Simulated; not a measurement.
# VF3K, PBEsol: a self-consistent calculation at fixed positions

Program: an electronic-structure code (development build), plane waves with its own PAW datasets. The cell is strained, with displaced atoms. It was generated, and needn't be a real material.

## Input

Lengths are in Å, energies in eV and positions fractional. Keys for the starting density, mixing and convergence are left out.

```yaml
crystal:
  lattice:
    - [4.048704, 0.050025, -0.132753]
    - [0.050025, 4.144132, -0.015986]
    - [-0.132753, -0.015986, 4.088278]
  atoms:
    - { symbol: V, position: [0.476709, 0.52961, 0.504075] }
    - { symbol: F, position: [0.516705, 0.497831, 0.991733] }
    - { symbol: F, position: [0.97754, 0.541195, 0.482742] }
    - { symbol: F, position: [0.478604, 0.02844, 0.508676] }
    - { symbol: K, position: [0.984979, 0.013118, 0.017779] }
kpoints:
  mp_grid: { grid: [5, 4, 5], shift: [0.0, 0.0, 0.0] }
magnetization:
  spin_polarized: false
scf:
  occupations: { method: tetrahedron }
  lower_state_search: "off"
hamiltonian:
  pseudopotentials: { kind: paw }
  xc: pbesol
basis:
  ecutwfc: 420
```

## Result

- Free energy: -6805.7512 eV per cell, -1361.1502 eV per atom (its zero depends on the PAW datasets)
- Valence electrons: 43
- k-points at the start of the run: 51
- Spin: not polarised

Electrons near each atom are the smooth valence density's integral over a sphere (radii in Å: V 1.40, F 0.96, K 1.40). The spheres may overlap, only waves up to 11 Å⁻¹ are summed, and the values aren't ionic charges.

| Atom | Electrons |
|---|---|
| V 1 | 12.50 |
| F 2 | 6.71 |
| F 3 | 6.72 |
| F 4 | 6.71 |
| K 5 | 7.84 |

Long-wave Fourier components of the smooth valence density, as its integral over the cell times exp(-iG·r), in electrons:

| h k l | d, Å | Re | Im |
|---|---|---|---|
| 0 1 0 | 4.143 | -9.57 | 1.73 |
| 0 0 1 | 4.082 | -9.79 | -0.47 |
| 1 0 0 | 4.041 | -9.68 | -0.16 |
| 1 0 -1 | 2.970 | 7.63 | 4.17 |
| 1 1 0 | 2.928 | 7.77 | 0.12 |
| 0 1 -1 | 2.917 | 7.30 | -2.23 |
| 0 1 1 | 2.898 | 7.48 | -2.58 |
| 1 -1 0 | 2.859 | 7.69 | -0.87 |
| 1 0 1 | 2.783 | 7.45 | 0.27 |
| 1 1 -1 | 2.440 | 11.0 | -1.12 |
| 1 -1 -1 | 2.389 | 10.7 | 0.89 |
| 1 1 1 | 2.323 | 10.7 | -0.60 |
| 1 -1 1 | 2.297 | 10.2 | 1.28 |
| 0 2 0 | 2.072 | 20.2 | -6.07 |

This state isn't known to be the ground state.
